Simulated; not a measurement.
# La2H2O7, r2SCAN: a self-consistent calculation at fixed positions

Program: an electronic-structure code (development build), plane waves with its own PAW datasets. The cell is a known structure type with other elements put in, then strained and with its atoms displaced. It was generated, and needn't be a real material.

## Input

Lengths are in Å, energies in eV and positions fractional. Keys for the starting density, mixing and convergence are left out.

```yaml
crystal:
  lattice:
    - [3.520759, 4.450941, -0.19781]
    - [3.584045, -4.499445, -0.051247]
    - [1.199761, 0.068894, -4.620713]
  atoms:
    - { symbol: La, position: [0.334677, 0.696779, 0.981265] }
    - { symbol: La, position: [0.667537, 0.308909, 0.025263] }
    - { symbol: H, position: [0.23049, 0.201087, 0.57731] }
    - { symbol: H, position: [0.76161, 0.766244, 0.448026] }
    - { symbol: O, position: [0.005189, 0.017885, 0.474348] }
    - { symbol: O, position: [0.402357, 0.394586, 0.261675] }
    - { symbol: O, position: [0.613913, 0.623495, 0.709497] }
    - { symbol: O, position: [0.369549, 0.105124, 0.790848] }
    - { symbol: O, position: [0.912164, 0.597126, 0.208684] }
    - { symbol: O, position: [0.566218, 0.89006, 0.228105] }
    - { symbol: O, position: [0.103627, 0.392714, 0.756823] }
kpoints:
  mp_grid: { grid: [4, 4, 4], shift: [0.0, 0.0, 0.0] }
magnetization:
  spin_polarized: false
scf:
  occupations: { method: fermi_dirac, width: 0.0102 }
  lower_state_search: "off"
hamiltonian:
  pseudopotentials: { kind: paw }
  xc: r2scan
basis:
  ecutwfc: 500
```

## Result

- Free energy: -16528.3046 eV per cell, -1502.5731 eV per atom (its zero depends on the PAW datasets)
- Energy extrapolated to zero smearing: -16528.3013 eV per cell
- Valence electrons: 66
- k-points at the start of the run: 36
- Spin: not polarised

Electrons near each atom are the smooth valence density's integral over a sphere (radii in Å: La 1.40, H 0.66, O 0.95). The spheres may overlap, only waves up to 11 Å⁻¹ are summed, and the values aren't ionic charges.

| Atom | Electrons |
|---|---|
| La 1 | 8.68 |
| La 2 | 8.72 |
| H 3 | 0.42 |
| H 4 | 0.44 |
| O 5 | 5.23 |
| O 6 | 5.76 |
| O 7 | 5.70 |
| O 8 | 5.49 |
| O 9 | 5.46 |
| O 10 | 5.53 |
| O 11 | 5.37 |

Long-wave Fourier components of the smooth valence density, as its integral over the cell times exp(-iG·r), in electrons:

| h k l | d, Å | Re | Im |
|---|---|---|---|
| 0 1 0 | 5.479 | -8.07 | -0.13 |
| 1 0 0 | 5.363 | -10.4 | -1.94 |
| 0 0 1 | 4.574 | 8.95 | -1.19 |
| 1 -1 0 | 4.473 | 2.51 | -0.02 |
| 1 0 1 | 3.997 | -2.94 | 0.26 |
| 0 1 1 | 3.940 | -3.12 | 0.12 |
| 1 1 0 | 3.406 | -3.76 | -3.16 |
| 1 -1 1 | 3.253 | -14.9 | -0.25 |
| 1 1 1 | 3.205 | 10.8 | -0.96 |
| 0 1 -1 | 3.198 | -10.4 | 0.24 |
| 1 -1 -1 | 3.145 | -11.9 | -3.49 |
| 1 0 -1 | 3.123 | -13.7 | -1.28 |
| 1 -2 0 | 2.755 | 5.47 | 1.36 |
| 0 2 0 | 2.740 | 3.32 | -0.83 |

This state isn't known to be the ground state.
